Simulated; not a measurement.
# Eu2Os3B5, PBE +U: a self-consistent calculation at fixed positions

Program: an electronic-structure code (development build), plane waves with its own PAW datasets. The cell is strained, with displaced atoms. It was generated, and needn't be a real material.

## Input

Lengths are in Å, energies in eV and positions fractional. Keys for the starting density, mixing and convergence are left out.

```yaml
crystal:
  lattice:
    - [0.002122, 4.019714, 0.025096]
    - [0.521563, -1.976773, 5.421363]
    - [6.767961, -2.006402, -0.184549]
  atoms:
    - { symbol: Eu, position: [0.052304, 0.438123, 0.202492] }
    - { symbol: Eu, position: [0.408089, 0.546579, 0.764751] }
    - { symbol: Os, position: [0.846182, 0.846863, 0.414013] }
    - { symbol: Os, position: [0.568619, 0.134827, 0.618781] }
    - { symbol: B, position: [0.500785, 0.05489, 0.867332] }
    - { symbol: B, position: [0.518027, 0.9084, 0.114452] }
    - { symbol: Os, position: [0.976689, 0.989546, 0.995289] }
    - { symbol: B, position: [0.741929, 0.500033, 0.489778] }
    - { symbol: B, position: [0.399763, 0.971443, 0.314208] }
    - { symbol: B, position: [0.095621, 0.029826, 0.684439] }
kpoints:
  mp_grid: { grid: [5, 4, 3], shift: [0.0, 0.0, 0.5] }
magnetization:
  spin_polarized: true
scf:
  occupations: { method: cold, width: 0.1383 }
hamiltonian:
  pseudopotentials: { kind: paw }
  xc: pbe
  hubbard:
    projectors: all-electron-ortho-atomic
    sites: [{ species: Eu, l: f, u_eff: 6.04 }]
basis:
  ecutwfc: 420
```

## Result

- Free energy: -52466.3904 eV per cell, -5246.6390 eV per atom (its zero depends on the PAW datasets)
- Energy extrapolated to zero smearing: -52466.3895 eV per cell
- Valence electrons: 97
- k-points at the start of the run: 31
- Spin: collinear
- Total spin moment of the cell: about 14.1 μB

Electrons near each atom are the smooth valence density's integral over a sphere (radii in Å: Eu 1.40, Os 1.40, B 1.15). The spheres may overlap, only waves up to 11 Å⁻¹ are summed, and the values aren't ionic charges. The spin moments are the program's own, from other spheres that don't overlap.

| Atom | Electrons | Spin moment, μB |
|---|---|---|
| Eu 1 | 14.92 | 6.82 |
| Eu 2 | 14.96 | 6.80 |
| Os 3 | 15.28 | -0.02 |
| Os 4 | 15.52 | -0.02 |
| B 5 | 3.86 | 0.00 |
| B 6 | 3.26 | 0.00 |
| Os 7 | 15.17 | -0.04 |
| B 8 | 3.10 | 0.00 |
| B 9 | 3.06 | 0.00 |
| B 10 | 3.36 | 0.00 |

Long-wave Fourier components of the smooth valence density, as its integral over the cell times exp(-iG·r), in electrons:

| h k l | d, Å | Re | Im |
|---|---|---|---|
| 0 0 1 | 6.754 | -3.68 | 3.42 |
| 0 1 0 | 5.445 | 10.0 | 1.05 |
| 0 1 1 | 4.393 | 4.04 | 0.05 |
| 0 1 -1 | 4.100 | -5.81 | -3.44 |
| 1 0 0 | 3.669 | 4.63 | 5.10 |
| 1 -1 -1 | 3.642 | 2.11 | 3.72 |
| 1 0 -1 | 3.623 | 8.19 | 15.0 |
| 1 -1 0 | 3.596 | 7.53 | 9.92 |
| 0 0 2 | 3.377 | -4.43 | -4.48 |
| 0 1 2 | 2.965 | 10.2 | 6.45 |
| 1 0 1 | 2.933 | 14.2 | -32.4 |
| 1 -1 -2 | 2.919 | 12.4 | -31.8 |
| 1 0 -2 | 2.864 | 14.2 | 10.2 |
| 1 -1 1 | 2.850 | 5.72 | 12.9 |

This state isn't known to be the ground state.
